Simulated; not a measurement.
# Ti2Sn2O6, r2SCAN: a self-consistent calculation at fixed positions

Program: an electronic-structure code (development build), plane waves with its own PAW datasets. The cell is a known structure type with other elements put in, at an estimated volume. It was generated, and needn't be a real material.

## Input

Lengths are in Å, energies in eV and positions fractional. Keys for the starting density, mixing and convergence are left out.

```yaml
crystal:
  lattice:
    - [2.59445186, 4.49372187, 0.0]
    - [-2.59445186, 4.49372187, 0.0]
    - [-2.59445186, 1.49790358, 4.81425183]
  atoms:
    - { symbol: Ti, position: [0.359, 0.282, 0.077], spin: 1.0 }
    - { symbol: Ti, position: [0.641, 0.718, 0.923], spin: -1.0 }
    - { symbol: Sn, position: [0.15363, 0.69274, 0.46089] }
    - { symbol: Sn, position: [0.84637, 0.30726, 0.53911] }
    - { symbol: O, position: [0.5606, 0.2231, 0.7308] }
    - { symbol: O, position: [0.2163, 0.8298, 0.7308] }
    - { symbol: O, position: [0.9539, 0.4855, 0.7308] }
    - { symbol: O, position: [0.4394, 0.7769, 0.2692] }
    - { symbol: O, position: [0.7837, 0.1702, 0.2692] }
    - { symbol: O, position: [0.0461, 0.5145, 0.2692] }
kpoints:
  mp_grid: { grid: [4, 5, 4], shift: [0.0, 0.0, 0.5] }
magnetization:
  spin_polarized: true
scf:
  occupations: { method: gaussian, width: 0.1257 }
hamiltonian:
  pseudopotentials: { kind: paw }
  xc: r2scan
basis:
  ecutwfc: 500
```

## Result

- Free energy: -20500.9910 eV per cell, -2050.0991 eV per atom (its zero depends on the PAW datasets)
- Energy extrapolated to zero smearing: -20500.9874 eV per cell
- Valence electrons: 88
- k-points at the start of the run: 40
- Spin: collinear
- Total spin moment of the cell: about 0.0 μB

Electrons near each atom are the smooth valence density's integral over a sphere (radii in Å: Ti 1.40, Sn 1.40, O 0.95). The spheres may overlap, only waves up to 11 Å⁻¹ are summed, and the values aren't ionic charges. The spin moments are the program's own, from other spheres that don't overlap.

| Atom | Electrons | Spin moment, μB |
|---|---|---|
| Ti 1 | 11.05 | 1.21 |
| Ti 2 | 11.05 | -1.21 |
| Sn 3 | 13.27 | 0.00 |
| Sn 4 | 13.27 | 0.00 |
| O 5 | 5.87 | -0.01 |
| O 6 | 5.87 | -0.01 |
| O 7 | 5.87 | -0.01 |
| O 8 | 5.87 | 0.01 |
| O 9 | 5.87 | 0.01 |
| O 10 | 5.87 | 0.01 |

Long-wave Fourier components of the smooth valence density, as its integral over the cell times exp(-iG·r), in electrons:

| h k l | d, Å | Re | Im |
|---|---|---|---|
| 0 0 1 | 4.814 | -7.84 | 0.00 |
| 0 1 1 | 4.291 | 2.64 | 0.00 |
| 1 0 0 | 4.291 | 2.64 | 0.00 |
| 1 1 0 | 4.291 | 2.64 | 0.00 |
| 0 1 0 | 3.815 | -13.7 | 0.00 |
| 1 0 -1 | 3.815 | -13.7 | 0.00 |
| 1 1 1 | 3.815 | -13.7 | 0.00 |
| 0 1 2 | 2.815 | -22.0 | 0.00 |
| 1 0 1 | 2.815 | -22.0 | 0.00 |
| 1 1 -1 | 2.815 | -22.0 | 0.00 |
| 1 -1 -1 | 2.595 | 15.6 | 0.00 |
| 1 2 1 | 2.595 | 15.6 | 0.00 |
| 2 1 0 | 2.595 | 15.6 | 0.00 |
| 0 1 -1 | 2.430 | 3.81 | 0.00 |

This state isn't known to be the ground state.
